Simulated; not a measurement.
# CrCs2F5C, a composed functional: a self-consistent calculation at fixed positions

Program: an electronic-structure code (development build), plane waves with its own PAW datasets. The cell is a crystal's, with a point defect. It was generated, and needn't be a real material.

## Input

Lengths are in Å, energies in eV and positions fractional. Keys for the starting density, mixing and convergence are left out.

```yaml
crystal:
  lattice:
    - [0.019672, 4.095129, 4.05618]
    - [4.031461, -0.033843, 4.109696]
    - [3.985853, 4.103037, 0.011764]
  atoms:
    - { symbol: Cr, position: [0.003384, 0.997017, 0.013959] }
    - { symbol: Cs, position: [0.251341, 0.262899, 0.248432] }
    - { symbol: Cs, position: [0.751395, 0.742961, 0.754797] }
    - { symbol: F, position: [0.801785, 0.207552, 0.199344] }
    - { symbol: F, position: [0.200367, 0.796086, 0.202943] }
    - { symbol: F, position: [0.20024, 0.796244, 0.797693] }
    - { symbol: C, position: [0.794204, 0.205416, 0.794256] }
    - { symbol: F, position: [0.196178, 0.215528, 0.794798] }
    - { symbol: F, position: [0.792218, 0.808142, 0.207387] }
kpoints:
  mp_grid: { grid: [2, 2, 2], shift: [0, 0, 0] }
magnetization:
  spin_polarized: false
scf:
  occupations: { method: fermi_dirac }
hamiltonian:
  pseudopotentials: { kind: paw }
  xc:
    exchange: hjs_pbesol
    correlation: pbesol
    exx: { coeff: 0.203, omega: 0.291 }
total_charge: -1
basis:
  ecutwfc: 420
```

## Result

The hybrid ran on the mesh above. Its free energy and density were then corrected to a 4×4×4 mesh, by adding the change that a PBEsol run showed between the two meshes.

- Free energy: -18817.3844 eV per cell, -2090.8205 eV per atom (its zero depends on the PAW datasets)
- Valence electrons: 72
- k-points at the start of the run: 8
- Spin: not polarised

Electrons near each atom are the smooth valence density's integral over a sphere (radii in Å: Cr 1.40, Cs 1.40, F 0.96, C 1.06). The spheres may overlap, only waves up to 11 Å⁻¹ are summed, and the values aren't ionic charges.

| Atom | Electrons |
|---|---|
| Cr 1 | 19.60 |
| Cs 2 | 6.81 |
| Cs 3 | 6.81 |
| F 4 | 6.98 |
| F 5 | 7.01 |
| F 6 | 6.91 |
| C 7 | 3.72 |
| F 8 | 6.90 |
| F 9 | 6.94 |

Long-wave Fourier components of the smooth valence density, as its integral over the cell times exp(-iG·r), in electrons:

| h k l | d, Å | Re | Im |
|---|---|---|---|
| 0 1 0 | 4.743 | 20.7 | 2.69 |
| 1 1 1 | 4.691 | 22.1 | -3.97 |
| 0 0 1 | 4.671 | 21.7 | -3.71 |
| 1 0 0 | 4.660 | 22.0 | -2.89 |
| 1 0 1 | 4.116 | 18.1 | -2.51 |
| 1 1 0 | 4.077 | 12.8 | 0.54 |
| 0 1 1 | 3.998 | 12.8 | -1.39 |
| 0 1 -1 | 2.911 | 9.82 | 3.02 |
| 2 1 1 | 2.882 | 10.1 | -3.26 |
| 1 2 1 | 2.878 | 4.25 | 0.47 |
| 1 -1 0 | 2.877 | 9.86 | -0.94 |
| 1 1 2 | 2.859 | 9.65 | -4.26 |
| 1 0 -1 | 2.832 | 4.30 | 0.44 |
| 1 -1 1 | 2.488 | 8.39 | 1.36 |

This state isn't known to be the ground state.
